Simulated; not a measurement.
# Cu4Se2O6, PBE with spin-orbit coupling: a self-consistent calculation at fixed positions

Program: an electronic-structure code (development build), plane waves with its own PAW datasets. The cell is a known structure type with other elements put in, then strained and with its atoms displaced. It was generated, and needn't be a real material.

## Input

Lengths are in Å, energies in eV and positions fractional. Keys for the starting density, mixing and convergence are left out.

```yaml
crystal:
  lattice:
    - [5.292504, -0.143372, -0.204321]
    - [-0.254498, 9.937928, -0.232113]
    - [-0.128566, -0.08228, 3.385501]
  atoms:
    - { symbol: Cu, position: [0.171828, 0.568835, 0.948107] }
    - { symbol: Cu, position: [0.817885, 0.456526, 0.978049] }
    - { symbol: Cu, position: [0.819426, 0.04377, 0.983938] }
    - { symbol: Cu, position: [0.151638, 0.956404, 0.009904] }
    - { symbol: Se, position: [0.42981, 0.22599, 0.471774] }
    - { symbol: Se, position: [0.563049, 0.759793, 0.571409] }
    - { symbol: O, position: [0.484391, 0.128293, 0.922702] }
    - { symbol: O, position: [0.477805, 0.858443, 0.892325] }
    - { symbol: O, position: [0.508712, 0.620628, 0.864075] }
    - { symbol: O, position: [0.514693, 0.377379, 0.823691] }
    - { symbol: O, position: [0.739028, 0.258226, 0.38907] }
    - { symbol: O, position: [0.253344, 0.740857, 0.390102] }
kpoints:
  mp_grid: { grid: [4, 2, 5], shift: [0.0, 0.5, 0.0] }
magnetization:
  noncollinear: true
  spin_orbit: true
scf:
  occupations: { method: methfessel_paxton, width: 0.0543 }
hamiltonian:
  pseudopotentials: { kind: paw_fr }
  xc: pbe
basis:
  ecutwfc: 420
```

## Result

- Free energy: -40827.3893 eV per cell, -3402.2824 eV per atom (its zero depends on the PAW datasets)
- Energy extrapolated to zero smearing: -40827.3888 eV per cell
- Valence electrons: 144
- k-points at the start of the run: 20
- Spin: spinor wavefunctions, with every site's spin moment under 0.01 μB

Electrons near each atom are the smooth valence density's integral over a sphere (radii in Å: Cu 1.40, Se 1.40, O 0.95). The spheres may overlap, only waves up to 11 Å⁻¹ are summed, and the values aren't ionic charges.

| Atom | Electrons |
|---|---|
| Cu 1 | 18.59 |
| Cu 2 | 18.75 |
| Cu 3 | 18.62 |
| Cu 4 | 18.53 |
| Se 5 | 15.99 |
| Se 6 | 17.30 |
| O 7 | 5.67 |
| O 8 | 5.98 |
| O 9 | 5.72 |
| O 10 | 5.65 |
| O 11 | 5.66 |
| O 12 | 5.70 |

Long-wave Fourier components of the smooth valence density, as its integral over the cell times exp(-iG·r), in electrons:

| h k l | d, Å | Re | Im |
|---|---|---|---|
| 0 1 0 | 9.918 | 2.86 | 3.16 |
| 1 0 0 | 5.275 | -14.6 | 1.01 |
| 0 2 0 | 4.959 | 16.9 | -6.59 |
| 1 -1 0 | 4.768 | -17.9 | -3.49 |
| 1 1 0 | 4.554 | 19.1 | 0.12 |
| 1 -2 0 | 3.717 | 53.4 | 4.05 |
| 1 2 0 | 3.517 | 38.5 | 5.66 |
| 0 0 1 | 3.375 | 44.2 | 17.4 |
| 0 3 0 | 3.306 | -0.75 | 1.70 |
| 0 1 -1 | 3.246 | 8.99 | 10.9 |
| 0 1 1 | 3.147 | -6.41 | -4.38 |
| 1 0 -1 | 2.950 | 35.3 | 13.7 |
| 1 -3 0 | 2.874 | -27.9 | -7.53 |
| 0 2 -1 | 2.858 | 68.6 | -10.1 |

This state isn't known to be the ground state.
